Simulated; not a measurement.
# K3O8Nb3, PBE: a self-consistent calculation at fixed positions

Program: an electronic-structure code (development build), plane waves with its own PAW datasets. The cell is disordered. It was generated, and needn't be a real material.

## Input

Lengths are in Å, energies in eV and positions fractional. Keys for the starting density, mixing and convergence are left out.

```yaml
crystal:
  lattice:
    - [6.707673, 1.083622, 0.320315]
    - [0.957713, 6.636736, 0.005772]
    - [1.215235, 1.042638, 5.421496]
  atoms:
    - { symbol: K, position: [0.521155, 0.242891, 0.692405] }
    - { symbol: K, position: [0.019031, 0.176636, 0.778938] }
    - { symbol: O, position: [0.546701, 0.494424, 0.277049] }
    - { symbol: O, position: [0.094383, 0.092026, 0.331561] }
    - { symbol: Nb, position: [0.846114, 0.926289, 0.31076] }
    - { symbol: O, position: [0.424419, 0.942782, 0.56183] }
    - { symbol: O, position: [0.587355, 0.993043, 0.091095] }
    - { symbol: O, position: [0.655677, 0.276071, 0.095651] }
    - { symbol: O, position: [0.685239, 0.567079, 0.445868] }
    - { symbol: O, position: [0.345262, 0.933961, 0.225101] }
    - { symbol: O, position: [0.335635, 0.914622, 0.927119] }
    - { symbol: K, position: [0.712885, 0.674226, 0.848358] }
    - { symbol: Nb, position: [0.186592, 0.675628, 0.830775] }
    - { symbol: Nb, position: [0.28517, 0.346129, 0.248207] }
kpoints:
  mp_grid: { grid: [3, 3, 4], shift: [0.5, 0.5, 0.0] }
magnetization:
  spin_polarized: false
scf:
  occupations: { method: fermi_dirac }
  lower_state_search: "off"
hamiltonian:
  pseudopotentials: { kind: paw }
  xc: pbe
basis:
  ecutwfc: 420
```

## Result

- Free energy: -22785.5841 eV per cell, -1627.5417 eV per atom (its zero depends on the PAW datasets)
- Energy extrapolated to zero smearing: -22785.3811 eV per cell
- Valence electrons: 114
- k-points at the start of the run: 19
- Spin: not polarised

Electrons near each atom are the smooth valence density's integral over a sphere (radii in Å: K 1.40, O 0.95, Nb 1.40). The spheres may overlap, only waves up to 11 Å⁻¹ are summed, and the values aren't ionic charges.

| Atom | Electrons |
|---|---|
| K 1 | 8.00 |
| K 2 | 7.96 |
| O 3 | 5.39 |
| O 4 | 5.50 |
| Nb 5 | 10.81 |
| O 6 | 5.37 |
| O 7 | 5.46 |
| O 8 | 5.44 |
| O 9 | 5.35 |
| O 10 | 5.33 |
| O 11 | 5.43 |
| K 12 | 7.96 |
| Nb 13 | 10.93 |
| Nb 14 | 10.91 |

Long-wave Fourier components of the smooth valence density, as its integral over the cell times exp(-iG·r), in electrons:

| h k l | d, Å | Re | Im |
|---|---|---|---|
| 0 1 0 | 6.336 | 12.6 | -1.09 |
| 1 0 0 | 6.304 | -15.7 | -4.93 |
| 0 0 1 | 5.362 | 5.33 | -9.91 |
| 1 1 0 | 5.172 | 1.51 | -0.96 |
| 1 0 1 | 4.672 | 1.90 | 1.17 |
| 1 1 1 | 4.483 | 7.93 | 5.53 |
| 0 1 1 | 4.410 | -7.54 | -1.96 |
| 1 -1 0 | 3.992 | 7.24 | -5.77 |
| 0 1 -1 | 3.836 | 8.32 | 7.92 |
| 1 0 -1 | 3.674 | -4.63 | -7.87 |
| 1 -1 1 | 3.303 | -10.8 | -15.8 |
| 1 1 -1 | 3.252 | -3.98 | 3.54 |
| 2 1 1 | 3.188 | 20.2 | 7.74 |
| 1 2 0 | 3.172 | -0.15 | -10.9 |

This state isn't known to be the ground state.
